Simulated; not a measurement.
# Au2Br6Cs2, r2SCAN: a self-consistent calculation at fixed positions

Program: an electronic-structure code (development build), plane waves with its own PAW datasets. The cell is a known structure type with other elements put in, at an estimated volume. It was generated, and needn't be a real material.

## Input

Lengths are in Å, energies in eV and positions fractional. Keys for the starting density, mixing and convergence are left out.

```yaml
crystal:
  lattice:
    - [0.0, 7.54645, 0.0]
    - [7.54645, 0.0, 0.0]
    - [3.773225, 3.773225, -5.487391]
  atoms:
    - { symbol: Au, position: [0.5, 0.5, 0.0] }
    - { symbol: Br, position: [0.225, 0.225, 0.55] }
    - { symbol: Br, position: [0.775, 0.775, 0.45] }
    - { symbol: Cs, position: [0.75, 0.25, 0.5] }
    - { symbol: Cs, position: [0.25, 0.75, 0.5] }
    - { symbol: Br, position: [0.273, 0.273, 0.0] }
    - { symbol: Br, position: [0.273, 0.727, 0.0] }
    - { symbol: Br, position: [0.727, 0.727, 0.0] }
    - { symbol: Br, position: [0.727, 0.273, 0.0] }
    - { symbol: Au, position: [0.0, 0.0, 0.0] }
kpoints:
  mp_grid: { grid: [3, 3, 4], shift: [0.5, 0.5, 0.0] }
magnetization:
  spin_polarized: false
scf:
  occupations: { method: fermi_dirac }
  lower_state_search: "off"
hamiltonian:
  pseudopotentials: { kind: paw }
  xc: r2scan
basis:
  ecutwfc: 500
```

## Result

- Free energy: -54466.1415 eV per cell, -5446.6142 eV per atom (its zero depends on the PAW datasets)
- Energy extrapolated to zero smearing: -54466.1407 eV per cell
- Valence electrons: 98
- k-points at the start of the run: 14
- Spin: not polarised

Electrons near each atom are the smooth valence density's integral over a sphere (radii in Å: Au 1.40, Br 1.40, Cs 1.40). The spheres may overlap, only waves up to 11 Å⁻¹ are summed, and the values aren't ionic charges.

| Atom | Electrons |
|---|---|
| Au 1 | 18.04 |
| Br 2 | 6.15 |
| Br 3 | 6.15 |
| Cs 4 | 6.68 |
| Cs 5 | 6.68 |
| Br 6 | 6.17 |
| Br 7 | 6.17 |
| Br 8 | 6.17 |
| Br 9 | 6.17 |
| Au 10 | 17.81 |

Long-wave Fourier components of the smooth valence density, as its integral over the cell times exp(-iG·r), in electrons:

| h k l | d, Å | Re | Im |
|---|---|---|---|
| 0 1 0 | 6.218 | -1.44 | 0.00 |
| 0 1 1 | 6.218 | -1.44 | 0.00 |
| 1 0 0 | 6.218 | -1.44 | 0.00 |
| 1 0 1 | 6.218 | -1.44 | 0.00 |
| 0 0 1 | 5.487 | 31.2 | 0.00 |
| 1 1 1 | 5.336 | 31.0 | 0.00 |
| 1 -1 0 | 5.336 | 31.0 | 0.00 |
| 1 1 0 | 3.826 | 29.0 | 0.00 |
| 1 1 2 | 3.826 | 29.0 | 0.00 |
| 1 -1 1 | 3.826 | 29.0 | 0.00 |
| 1 -1 -1 | 3.826 | 29.0 | 0.00 |
| 0 2 1 | 3.773 | 28.7 | 0.00 |
| 2 0 1 | 3.773 | 28.7 | 0.00 |
| 0 1 2 | 3.292 | -4.91 | 0.00 |

This state isn't known to be the ground state.
